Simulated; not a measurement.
# O6B2Zn6Eu2, r2SCAN: a self-consistent calculation at fixed positions

Program: an electronic-structure code (development build), plane waves with its own PAW datasets. The cell is a known structure type with other elements put in, at an estimated volume. It was generated, and needn't be a real material.

## Input

Lengths are in Å, energies in eV and positions fractional. Keys for the starting density, mixing and convergence are left out.

```yaml
crystal:
  lattice:
    - [2.445992, 4.23658, 0.0]
    - [-2.445992, 4.23658, 0.0]
    - [0.0, 0.0, 12.008565]
  atoms:
    - { symbol: O, position: [0.5198, 0.5198, 0.25] }
    - { symbol: O, position: [0.4802, 0.0396, 0.75] }
    - { symbol: O, position: [0.9604, 0.5198, 0.25] }
    - { symbol: O, position: [0.4802, 0.4802, 0.75] }
    - { symbol: O, position: [0.5198, 0.9604, 0.25] }
    - { symbol: O, position: [0.0396, 0.4802, 0.75] }
    - { symbol: B, position: [0.3333, 0.3334, 0.75] }
    - { symbol: B, position: [0.6666, 0.6667, 0.25] }
    - { symbol: Zn, position: [0.3333, 0.3334, 0.09766] }
    - { symbol: Zn, position: [0.6666, 0.6667, 0.59766] }
    - { symbol: Zn, position: [0.3333, 0.3334, 0.40234] }
    - { symbol: Zn, position: [0.6667, 0.6667, 0.90234] }
    - { symbol: Zn, position: [0.0, 0.0, 0.25] }
    - { symbol: Zn, position: [0.0, 0.0, 0.75] }
    - { symbol: Eu, position: [0.0, 0.0, 0.0] }
    - { symbol: Eu, position: [0.0, 0.0, 0.5] }
kpoints:
  mp_grid: { grid: [4, 4, 2], shift: [0.0, 0.0, 0.0] }
magnetization:
  spin_polarized: false
scf:
  occupations: { method: fermi_dirac, width: 0.1018 }
hamiltonian:
  pseudopotentials: { kind: paw }
  xc: r2scan
basis:
  ecutwfc: 500
```

## Result

- Free energy: -41220.3020 eV per cell, -2576.2689 eV per atom (its zero depends on the PAW datasets)
- Energy extrapolated to zero smearing: -41220.0856 eV per cell
- Valence electrons: 148
- k-points at the start of the run: 20
- Spin: not polarised

Electrons near each atom are the smooth valence density's integral over a sphere (radii in Å: O 0.95, B 1.15, Zn 1.40, Eu 1.40). The spheres may overlap, only waves up to 11 Å⁻¹ are summed, and the values aren't ionic charges.

| Atom | Electrons |
|---|---|
| O 1 | 5.96 |
| O 2 | 5.96 |
| O 3 | 5.96 |
| O 4 | 5.96 |
| O 5 | 5.96 |
| O 6 | 5.96 |
| B 7 | 7.32 |
| B 8 | 7.32 |
| Zn 9 | 11.02 |
| Zn 10 | 11.02 |
| Zn 11 | 11.02 |
| Zn 12 | 11.02 |
| Zn 13 | 10.96 |
| Zn 14 | 10.96 |
| Eu 15 | 14.74 |
| Eu 16 | 14.74 |

Long-wave Fourier components of the smooth valence density, as its integral over the cell times exp(-iG·r), in electrons:

| h k l | d, Å | Re | Im |
|---|---|---|---|
| 0 0 2 | 6.004 | -17.1 | 0.00 |
| 0 1 0 | 4.237 | 11.7 | 0.01 |
| 1 0 0 | 4.237 | 11.7 | 0.00 |
| 1 1 0 | 4.237 | 11.7 | 0.00 |
| 0 1 1 | 3.995 | -10.9 | 0.01 |
| 0 1 -1 | 3.995 | 10.9 | -0.01 |
| 1 0 1 | 3.995 | -10.9 | 0.00 |
| 1 0 -1 | 3.995 | 11.0 | 0.00 |
| 1 1 1 | 3.995 | 10.9 | 0.00 |
| 1 1 -1 | 3.995 | -11.0 | 0.01 |
| 0 1 2 | 3.462 | 8.60 | 0.00 |
| 0 1 -2 | 3.462 | 8.60 | 0.00 |
| 1 0 2 | 3.462 | 8.60 | 0.00 |
| 1 0 -2 | 3.462 | 8.61 | -0.01 |

This state isn't known to be the ground state.
